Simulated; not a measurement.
# TeOHBr, r2SCAN: a self-consistent calculation at fixed positions

Program: an electronic-structure code (development build), plane waves with its own PAW datasets. The system is an isolated atom, molecule or cluster in a periodic box.

## Input

Lengths are in Å, energies in eV and positions fractional. Keys for the starting density, mixing and convergence are left out.

```yaml
crystal:
  lattice:
    - [15.292872, 0.0, 0.0]
    - [0.0, 15.292872, 0.0]
    - [0.0, 0.0, 15.292872]
  atoms:
    - { symbol: Te, position: [0.5, 0.5, 0.5] }
    - { symbol: O, position: [0.5, 0.5, 0.628728599] }
    - { symbol: H, position: [0.5, 0.557543149, 0.655538475] }
    - { symbol: Br, position: [0.5, 0.5, 0.331155933] }
kpoints:
  mp_grid: { grid: [1, 1, 1], shift: [0.0, 0.0, 0.0] }
magnetization:
  spin_polarized: false
scf:
  occupations: { method: fermi_dirac, width: 0.039 }
  lower_state_search: "off"
hamiltonian:
  pseudopotentials: { kind: paw }
  xc: r2scan
basis:
  ecutwfc: 500
```

## Result

- Free energy: -10369.5112 eV per cell, -2592.3778 eV per atom (its zero depends on the PAW datasets)
- Energy extrapolated to zero smearing: -10369.4658 eV per cell
- Valence electrons: 30
- k-points at the start of the run: 1
- Spin: not polarised

Electrons near each atom are the smooth valence density's integral over a sphere (radii in Å: Te 1.40, O 0.95, H 0.66, Br 1.40). The spheres may overlap, only waves up to 11 Å⁻¹ are summed, and the values aren't ionic charges.

| Atom | Electrons |
|---|---|
| Te 1 | 14.03 |
| O 2 | 5.83 |
| H 3 | 1.04 |
| Br 4 | 6.02 |

Long-wave Fourier components of the smooth valence density, as its integral over the cell times exp(-iG·r), in electrons:

| h k l | d, Å | Re | Im |
|---|---|---|---|
| 0 0 1 | 15.293 | -23.5 | -0.93 |
| 0 1 0 | 15.293 | -29.2 | 0.24 |
| 1 0 0 | 15.293 | -29.3 | 0.00 |
| 0 1 1 | 10.814 | 22.7 | 0.67 |
| 0 1 -1 | 10.814 | 23.0 | -0.96 |
| 1 0 1 | 10.814 | 22.9 | 0.79 |
| 1 0 -1 | 10.814 | 22.9 | -0.79 |
| 1 1 0 | 10.814 | 28.5 | -0.24 |
| 1 -1 0 | 10.814 | 28.5 | 0.24 |
| 1 1 1 | 8.829 | -22.1 | -0.54 |
| 1 1 -1 | 8.829 | -22.5 | 0.82 |
| 1 -1 1 | 8.829 | -22.5 | -0.82 |
| 1 -1 -1 | 8.829 | -22.1 | 0.54 |
| 0 0 2 | 7.646 | 10.5 | -1.28 |

This state isn't known to be the ground state.
